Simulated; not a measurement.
# La8Be2, PBEsol: a self-consistent calculation at fixed positions

Program: an electronic-structure code (development build), plane waves with its own PAW datasets. The cell is a known structure type with other elements put in, at an estimated volume. It was generated, and needn't be a real material.

## Input

Lengths are in Å, energies in eV and positions fractional. Keys for the starting density, mixing and convergence are left out.

```yaml
crystal:
  lattice:
    - [-4.363554, 4.363554, 3.896831]
    - [4.363554, -4.363554, 3.896831]
    - [4.363554, 4.363554, -3.896831]
  atoms:
    - { symbol: La, position: [0.352, 0.795, 0.557] }
    - { symbol: La, position: [0.795, 0.738, 0.443] }
    - { symbol: La, position: [0.738, 0.795, 0.943] }
    - { symbol: La, position: [0.795, 0.352, 0.057] }
    - { symbol: La, position: [0.648, 0.205, 0.443] }
    - { symbol: La, position: [0.205, 0.648, 0.943] }
    - { symbol: La, position: [0.262, 0.205, 0.057] }
    - { symbol: La, position: [0.205, 0.262, 0.557] }
    - { symbol: Be, position: [0.125, 0.875, 0.25] }
    - { symbol: Be, position: [0.875, 0.125, 0.75] }
kpoints:
  mp_grid: { grid: [3, 3, 3], shift: [0.0, 0.0, 0.0] }
magnetization:
  spin_polarized: false
scf:
  occupations: { method: fermi_dirac }
  lower_state_search: "off"
hamiltonian:
  pseudopotentials: { kind: paw }
  xc: pbesol
basis:
  ecutwfc: 420
```

## Result

- Free energy: -49468.9591 eV per cell, -4946.8959 eV per atom (its zero depends on the PAW datasets)
- Energy extrapolated to zero smearing: -49468.7307 eV per cell
- Valence electrons: 92
- k-points at the start of the run: 6
- Spin: not polarised

Electrons near each atom are the smooth valence density's integral over a sphere (radii in Å: La 1.40, Be 1.31). The spheres may overlap, only waves up to 11 Å⁻¹ are summed, and the values aren't ionic charges.

| Atom | Electrons |
|---|---|
| La 1 | 8.33 |
| La 2 | 8.33 |
| La 3 | 8.33 |
| La 4 | 8.33 |
| La 5 | 8.33 |
| La 6 | 8.33 |
| La 7 | 8.33 |
| La 8 | 8.33 |
| Be 9 | 1.95 |
| Be 10 | 1.95 |

Long-wave Fourier components of the smooth valence density, as its integral over the cell times exp(-iG·r), in electrons:

| h k l | d, Å | Re | Im |
|---|---|---|---|
| 0 1 0 | 5.813 | 0.36 | 0.00 |
| 0 1 -1 | 5.813 | -0.36 | 0.00 |
| 1 0 0 | 5.813 | 0.36 | 0.00 |
| 1 0 -1 | 5.813 | 0.36 | 0.00 |
| 1 -1 1 | 4.364 | -8.94 | 0.00 |
| 1 -1 -1 | 4.364 | 8.94 | 0.00 |
| 0 1 1 | 3.490 | -9.78 | 0.00 |
| 0 1 -2 | 3.490 | 9.78 | 0.00 |
| 1 0 1 | 3.490 | 9.78 | 0.00 |
| 1 0 -2 | 3.490 | 9.78 | 0.00 |
| 1 -2 0 | 3.490 | 9.78 | 0.00 |
| 1 -2 1 | 3.490 | 9.78 | 0.00 |
| 2 -1 0 | 3.490 | 9.78 | 0.00 |
| 2 -1 -1 | 3.490 | -9.78 | 0.00 |

This state isn't known to be the ground state.
